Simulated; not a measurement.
# YbMn2Sb2, PBE: a self-consistent calculation at fixed positions

Program: an electronic-structure code (development build), plane waves with its own PAW datasets. The cell is strained, with displaced atoms. It was generated, and needn't be a real material.

## Input

Lengths are in Å, energies in eV and positions fractional. Keys for the starting density, mixing and convergence are left out.

```yaml
crystal:
  lattice:
    - [4.25427, -0.075751, 0.074347]
    - [-2.192737, 3.910577, -0.087016]
    - [0.122306, -0.094679, 7.322335]
  atoms:
    - { symbol: Yb, position: [0.019601, 0.023098, 0.998686] }
    - { symbol: Mn, position: [0.312435, 0.651098, 0.626803] }
    - { symbol: Mn, position: [0.730608, 0.426419, 0.364053] }
    - { symbol: Sb, position: [0.307283, 0.68725, 0.255293] }
    - { symbol: Sb, position: [0.739971, 0.361405, 0.726164] }
kpoints:
  mp_grid: { grid: [5, 5, 3], shift: [0.5, 0.5, 0.0] }
magnetization:
  spin_polarized: false
scf:
  occupations: { method: fermi_dirac }
  lower_state_search: "off"
hamiltonian:
  pseudopotentials: { kind: paw }
  xc: pbe
basis:
  ecutwfc: 420
```

## Result

- Free energy: -34559.3429 eV per cell, -6911.8686 eV per atom (its zero depends on the PAW datasets)
- Energy extrapolated to zero smearing: -34559.1348 eV per cell
- Valence electrons: 84
- k-points at the start of the run: 38
- Spin: not polarised

Electrons near each atom are the smooth valence density's integral over a sphere (radii in Å: Yb 1.40, Mn 1.40, Sb 1.40). The spheres may overlap, only waves up to 11 Å⁻¹ are summed, and the values aren't ionic charges.

| Atom | Electrons |
|---|---|
| Yb 1 | 21.98 |
| Mn 2 | 14.52 |
| Mn 3 | 14.50 |
| Sb 4 | 13.40 |
| Sb 5 | 13.42 |

Long-wave Fourier components of the smooth valence density, as its integral over the cell times exp(-iG·r), in electrons:

| h k l | d, Å | Re | Im |
|---|---|---|---|
| 0 0 1 | 7.317 | 0.66 | -0.51 |
| 0 1 0 | 3.870 | -10.1 | 3.37 |
| 1 -1 0 | 3.780 | -6.98 | -0.77 |
| 1 0 0 | 3.673 | 8.09 | -0.83 |
| 0 0 2 | 3.659 | -3.82 | -2.17 |
| 0 1 -1 | 3.457 | 23.5 | -5.37 |
| 1 -1 1 | 3.418 | 24.1 | 0.32 |
| 0 1 1 | 3.386 | 35.7 | -4.23 |
| 1 0 1 | 3.306 | 18.3 | -2.40 |
| 1 -1 -1 | 3.303 | 26.4 | 2.56 |
| 1 0 -1 | 3.260 | 23.6 | -4.16 |
| 0 1 -2 | 2.692 | 14.8 | -2.01 |
| 1 -1 2 | 2.686 | 42.5 | 4.72 |
| 0 1 2 | 2.626 | 33.8 | -4.63 |

This state isn't known to be the ground state.
